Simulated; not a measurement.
# COH4, a composed functional: a self-consistent calculation at fixed positions

Program: an electronic-structure code (development build), plane waves with its own PAW datasets. The system is an isolated atom, molecule or cluster in a periodic box.

## Input

Lengths are in Å, energies in eV and positions fractional. Keys for the starting density, mixing and convergence are left out.

```yaml
crystal:
  lattice:
    - [9.190242, 0.0, 0.0]
    - [0.0, 9.262, 0.0]
    - [0.0, 0.0, 10.22197]
  atoms:
    - { symbol: C, position: [0.517093231, 0.508167743, 0.432648554] }
    - { symbol: O, position: [0.43799759, 0.457191726, 0.563887718] }
    - { symbol: H, position: [0.581684423, 0.584925336, 0.457133231] }
    - { symbol: H, position: [0.570874571, 0.415074664, 0.385864123] }
    - { symbol: H, position: [0.418315577, 0.530704271, 0.376093981] }
    - { symbol: H, position: [0.533144291, 0.476355317, 0.623906019] }
kpoints:
  mp_grid: { grid: [1, 1, 1], shift: [0, 0, 0] }
magnetization:
  spin_polarized: false
scf:
  occupations: { method: fixed }
hamiltonian:
  pseudopotentials: { kind: paw }
  xc: { exchange: pbesol, correlation: pbesol, exx: { coeff: 0.399 } }
basis:
  ecutwfc: 420
```

## Result

- Free energy: -874.6925 eV per cell, -145.7821 eV per atom (its zero depends on the PAW datasets)
- Valence electrons: 14
- k-points at the start of the run: 1
- Spin: not polarised

Electrons near each atom are the smooth valence density's integral over a sphere (radii in Å: C 1.06, O 0.95, H 0.66). The spheres may overlap, only waves up to 11 Å⁻¹ are summed, and the values aren't ionic charges.

| Atom | Electrons |
|---|---|
| C 1 | 4.56 |
| O 2 | 5.73 |
| H 3 | 1.07 |
| H 4 | 0.87 |
| H 5 | 0.87 |
| H 6 | 0.82 |

Long-wave Fourier components of the smooth valence density, as its integral over the cell times exp(-iG·r), in electrons:

| h k l | d, Å | Re | Im |
|---|---|---|---|
| 0 0 1 | 10.222 | -11.9 | -0.09 |
| 0 1 0 | 9.262 | -12.8 | -1.39 |
| 1 0 0 | 9.190 | -12.5 | -1.44 |
| 0 1 1 | 6.864 | 11.7 | 1.21 |
| 0 1 -1 | 6.864 | 10.2 | 1.13 |
| 1 0 1 | 6.834 | 11.8 | 1.35 |
| 1 0 -1 | 6.834 | 9.62 | 1.18 |
| 1 1 0 | 6.524 | 11.0 | 2.64 |
| 1 -1 0 | 6.524 | 12.1 | 0.14 |
| 1 1 1 | 5.499 | -10.9 | -2.63 |
| 1 1 -1 | 5.499 | -7.68 | -1.91 |
| 1 -1 1 | 5.499 | -10.7 | 0.10 |
| 1 -1 -1 | 5.499 | -10.1 | -0.45 |
| 0 0 2 | 5.111 | 6.93 | -0.22 |

This state isn't known to be the ground state.
